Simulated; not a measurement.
# Nd2Ge6Cr2, PBE +U: a self-consistent calculation at fixed positions

Program: an electronic-structure code (development build), plane waves with its own PAW datasets. The cell is strained, with displaced atoms. It was generated, and needn't be a real material.

## Input

Lengths are in Å, energies in eV and positions fractional. Keys for the starting density, mixing and convergence are left out.

```yaml
crystal:
  lattice:
    - [6.523497, 0.141231, 0.084644]
    - [-3.139439, 5.388005, 0.056681]
    - [0.078634, 0.106202, 5.471697]
  atoms:
    - { symbol: Nd, position: [0.332149, 0.680437, 0.755132], spin: 3.0 }
    - { symbol: Nd, position: [0.690815, 0.346118, 0.219983], spin: 3.0 }
    - { symbol: Ge, position: [0.203011, 0.394083, 0.244491], spin: 0.0 }
    - { symbol: Ge, position: [0.822127, 0.195841, 0.762676], spin: 0.0 }
    - { symbol: Ge, position: [0.615154, 0.77752, 0.217354], spin: 0.0 }
    - { symbol: Ge, position: [0.798539, 0.602643, 0.726289], spin: 0.0 }
    - { symbol: Ge, position: [0.164803, 0.811245, 0.243395], spin: 0.0 }
    - { symbol: Ge, position: [0.407139, 0.198803, 0.771177], spin: 0.0 }
    - { symbol: Cr, position: [0.010195, 0.012633, 0.012338], spin: 3.0 }
    - { symbol: Cr, position: [0.970084, 0.975994, 0.498785], spin: 3.0 }
kpoints:
  mp_grid: { grid: [3, 4, 4], shift: [0.0, 0.0, 0.5] }
magnetization:
  spin_polarized: true
scf:
  occupations: { method: fermi_dirac }
hamiltonian:
  pseudopotentials: { kind: paw }
  xc: pbe
  hubbard:
    projectors: all-electron-ortho-atomic
    sites: [{ species: Nd, l: f, u_eff: 7.11 }]
basis:
  ecutwfc: 420
```

## Result

- Free energy: -47188.3424 eV per cell, -4718.8342 eV per atom (its zero depends on the PAW datasets)
- Energy extrapolated to zero smearing: -47188.2680 eV per cell
- Valence electrons: 140
- k-points at the start of the run: 24
- Spin: collinear
- Total spin moment of the cell: about 3.3 μB

Electrons near each atom are the smooth valence density's integral over a sphere (radii in Å: Nd 1.40, Ge 1.40, Cr 1.40). The spheres may overlap, only waves up to 11 Å⁻¹ are summed, and the values aren't ionic charges. The spin moments are the program's own, from other spheres that don't overlap.

| Atom | Electrons | Spin moment, μB |
|---|---|---|
| Nd 1 | 11.47 | 3.08 |
| Nd 2 | 11.51 | 3.06 |
| Ge 3 | 13.04 | 0.02 |
| Ge 4 | 13.12 | 0.03 |
| Ge 5 | 13.04 | 0.03 |
| Ge 6 | 13.14 | 0.02 |
| Ge 7 | 13.12 | 0.03 |
| Ge 8 | 13.01 | 0.02 |
| Cr 9 | 13.63 | -1.50 |
| Cr 10 | 13.52 | -1.58 |

Long-wave Fourier components of the smooth valence density, as its integral over the cell times exp(-iG·r), in electrons:

| h k l | d, Å | Re | Im |
|---|---|---|---|
| 1 0 0 | 5.704 | 14.6 | 4.06 |
| 1 -1 0 | 5.490 | 14.4 | -2.05 |
| 0 0 1 | 5.468 | 6.56 | -0.90 |
| 0 1 0 | 5.452 | 9.02 | 1.82 |
| 1 0 1 | 4.033 | -15.1 | -6.31 |
| 0 1 1 | 3.933 | 14.8 | -3.10 |
| 1 -1 1 | 3.881 | 8.99 | -4.05 |
| 1 -1 -1 | 3.867 | -10.7 | 6.66 |
| 1 0 -1 | 3.867 | 8.70 | 1.52 |
| 0 1 -1 | 3.792 | -12.3 | -5.62 |
| 2 -1 0 | 3.259 | 17.0 | 2.17 |
| 1 1 0 | 3.234 | 20.7 | -0.09 |
| 1 -2 0 | 3.117 | 16.3 | -4.31 |
| 2 0 0 | 2.852 | -11.0 | 1.90 |

This state isn't known to be the ground state. An open f shell has many self-consistent states, and a run often ends in a higher one.
